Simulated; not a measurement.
# Co2LuSi2, HSE06: a self-consistent calculation at fixed positions

Program: an electronic-structure code (development build), plane waves with its own PAW datasets. The cell is a known structure type with other elements put in, then strained and with its atoms displaced. It was generated, and needn't be a real material.

## Input

Lengths are in Å, energies in eV and positions fractional. Keys for the starting density, mixing and convergence are left out.

```yaml
crystal:
  lattice:
    - [-0.014876, 3.992143, -0.026295]
    - [3.960377, -0.014876, -0.012965]
    - [1.988746, 2.021075, -4.944815]
  atoms:
    - { symbol: Co, position: [0.72993, 0.269026, 0.50239] }
    - { symbol: Co, position: [0.279637, 0.728874, 0.510592] }
    - { symbol: Lu, position: [0.014393, 0.962285, 0.000825] }
    - { symbol: Si, position: [0.376741, 0.358313, 0.285844] }
    - { symbol: Si, position: [0.668834, 0.623671, 0.736858] }
kpoints:
  mp_grid: { grid: [3, 3, 3], shift: [0, 0, 0] }
magnetization:
  spin_polarized: false
scf:
  occupations: { method: fermi_dirac, width: 0.0706 }
hamiltonian:
  pseudopotentials: { kind: paw }
  xc: hse06
basis:
  ecutwfc: 420
```

## Result

The hybrid ran on the mesh above. Its free energy and density were then corrected to a 5×5×4 mesh, by adding the change that a PBE run showed between the two meshes.

- Free energy: -26255.3376 eV per cell, -5251.0675 eV per atom (its zero depends on the PAW datasets)
- Valence electrons: 67
- k-points at the start of the run: 14
- Spin: not polarised

Electrons near each atom are the smooth valence density's integral over a sphere (radii in Å: Co 1.39, Lu 1.40, Si 1.40). The spheres may overlap, only waves up to 11 Å⁻¹ are summed, and the values aren't ionic charges.

| Atom | Electrons |
|---|---|
| Co 1 | 17.14 |
| Co 2 | 17.13 |
| Lu 3 | 22.73 |
| Si 4 | 3.81 |
| Si 5 | 3.70 |

Long-wave Fourier components of the smooth valence density, as its integral over the cell times exp(-iG·r), in electrons:

| h k l | d, Å | Re | Im |
|---|---|---|---|
| 0 0 1 | 4.925 | -9.77 | 1.18 |
| 1 0 1 | 3.717 | 21.8 | -1.66 |
| 0 1 1 | 3.683 | 19.2 | 4.34 |
| 1 0 0 | 3.683 | 12.5 | -1.28 |
| 0 1 0 | 3.666 | 12.7 | 4.34 |
| 1 -1 0 | 2.822 | -6.25 | -4.83 |
| 1 1 1 | 2.801 | -6.45 | 3.59 |
| 1 0 2 | 2.552 | 11.5 | -1.32 |
| 0 1 2 | 2.536 | 14.2 | 3.51 |
| 1 0 -1 | 2.519 | 19.2 | -1.36 |
| 0 1 -1 | 2.519 | 19.2 | 3.96 |
| 0 0 2 | 2.462 | 36.3 | -1.82 |
| 1 -1 1 | 2.454 | 35.4 | -6.49 |
| 1 1 2 | 2.449 | 36.9 | -0.26 |

This state isn't known to be the ground state.
